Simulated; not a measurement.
# S2Rb, a composed functional: a self-consistent calculation at fixed positions

Program: an electronic-structure code (development build), plane waves with its own PAW datasets. The cell is a crystal's, with a point defect. It was generated, and needn't be a real material.

## Input

Lengths are in Å, energies in eV and positions fractional. Keys for the starting density, mixing and convergence are left out.

```yaml
crystal:
  lattice:
    - [4.431254, 0.062767, 0.08111]
    - [-2.161269, 3.618282, -0.147211]
    - [-2.053199, 0.966056, 7.377063]
  atoms:
    - { symbol: S, position: [0.279738, 0.793805, 0.684627] }
    - { symbol: S, position: [0.758619, 0.227059, 0.339497] }
    - { symbol: Rb, position: [0.009705, 0.987349, 0.039119] }
kpoints:
  mp_grid: { grid: [5, 5, 3], shift: [0.0, 0.0, 0.5] }
magnetization:
  spin_polarized: false
scf:
  occupations: { method: fermi_dirac }
  lower_state_search: "off"
hamiltonian:
  pseudopotentials: { kind: paw }
  xc: { exchange: { slater: 0.85, pbe: 0.15 }, correlation: lyp }
basis:
  ecutwfc: 420
```

## Result

- Free energy: -4868.7435 eV per cell, -1622.9145 eV per atom (its zero depends on the PAW datasets)
- Energy extrapolated to zero smearing: -4868.5932 eV per cell
- Valence electrons: 21
- k-points at the start of the run: 38
- Spin: not polarised

Electrons near each atom are the smooth valence density's integral over a sphere (radii in Å: S 1.32, Rb 1.40). The spheres may overlap, only waves up to 11 Å⁻¹ are summed, and the values aren't ionic charges.

| Atom | Electrons |
|---|---|
| S 1 | 4.73 |
| S 2 | 4.79 |
| Rb 3 | 7.43 |

Long-wave Fourier components of the smooth valence density, as its integral over the cell times exp(-iG·r), in electrons:

| h k l | d, Å | Re | Im |
|---|---|---|---|
| 0 0 1 | 7.439 | 2.36 | -1.48 |
| 1 0 0 | 3.783 | 4.81 | -0.23 |
| 0 0 2 | 3.720 | 0.68 | -1.84 |
| 1 -1 -1 | 3.645 | 7.32 | 0.56 |
| 0 1 0 | 3.631 | 6.47 | 0.29 |
| 1 0 -1 | 3.625 | -0.62 | 1.18 |
| 1 -1 0 | 3.610 | -1.36 | -0.36 |
| 0 1 1 | 3.405 | -1.04 | 0.03 |
| 1 0 1 | 3.165 | 9.13 | -2.31 |
| 0 1 -1 | 3.137 | 8.35 | 1.45 |
| 1 -1 -2 | 3.016 | 7.39 | 1.77 |
| 1 -1 1 | 2.957 | 6.48 | -1.87 |
| 1 0 -2 | 2.906 | 7.60 | 1.76 |
| 0 1 2 | 2.744 | 6.11 | -2.05 |

This state isn't known to be the ground state.
